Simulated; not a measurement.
# LaSb, PBE: a self-consistent calculation at fixed positions

Program: an electronic-structure code (development build), plane waves with its own PAW datasets. The cell is a known structure type with other elements put in, then strained and with its atoms displaced. It was generated, and needn't be a real material.

## Input

Lengths are in Å, energies in eV and positions fractional. Keys for the starting density, mixing and convergence are left out.

```yaml
crystal:
  lattice:
    - [0.047732, 3.305375, 3.076878]
    - [3.238898, 0.058398, 3.066212]
    - [3.209831, 3.265643, 0.087464]
  atoms:
    - { symbol: La, position: [0.001159, 0.99887, 0.968283], spin: 0.5 }
    - { symbol: Sb, position: [0.514416, 0.469722, 0.482591], spin: 0.5 }
kpoints:
  mp_grid: { grid: [5, 5, 5], shift: [0.0, 0.5, 0.0] }
magnetization:
  spin_polarized: true
scf:
  occupations: { method: fermi_dirac, width: 0.0896 }
hamiltonian:
  pseudopotentials: { kind: paw }
  xc: pbe
basis:
  ecutwfc: 420
total_charge: 1.0
```

## Result

- Free energy: -12747.0707 eV per cell, -6373.5353 eV per atom (its zero depends on the PAW datasets)
- Energy extrapolated to zero smearing: -12747.0419 eV per cell
- Valence electrons: 25
- k-points at the start of the run: 63
- Spin: collinear, with every site's spin moment under 0.01 μB

Electrons near each atom are the smooth valence density's integral over a sphere (radii in Å: La 1.40, Sb 1.40). The spheres may overlap, only waves up to 11 Å⁻¹ are summed, and the values aren't ionic charges.

| Atom | Electrons |
|---|---|
| La 1 | 8.07 |
| Sb 2 | 13.09 |

Long-wave Fourier components of the smooth valence density, as its integral over the cell times exp(-iG·r), in electrons:

| h k l | d, Å | Re | Im |
|---|---|---|---|
| 1 1 1 | 3.721 | -4.89 | -1.10 |
| 1 0 0 | 3.645 | -4.95 | 0.89 |
| 0 1 0 | 3.630 | -4.83 | -1.91 |
| 0 0 1 | 3.583 | -5.04 | -0.08 |
| 1 0 1 | 3.255 | 13.9 | 1.03 |
| 0 1 1 | 3.200 | 13.2 | 3.66 |
| 1 1 0 | 3.026 | 12.9 | 0.90 |
| 1 1 2 | 2.288 | 8.53 | 3.00 |
| 1 -1 0 | 2.276 | 8.71 | -1.91 |
| 2 1 1 | 2.252 | 8.70 | 1.19 |
| 1 2 1 | 2.226 | 8.07 | 2.98 |
| 0 1 -1 | 2.183 | 8.34 | 0.16 |
| 1 0 -1 | 2.172 | 8.14 | -1.66 |
| 2 1 2 | 1.971 | -4.29 | -0.77 |

This state isn't known to be the ground state.
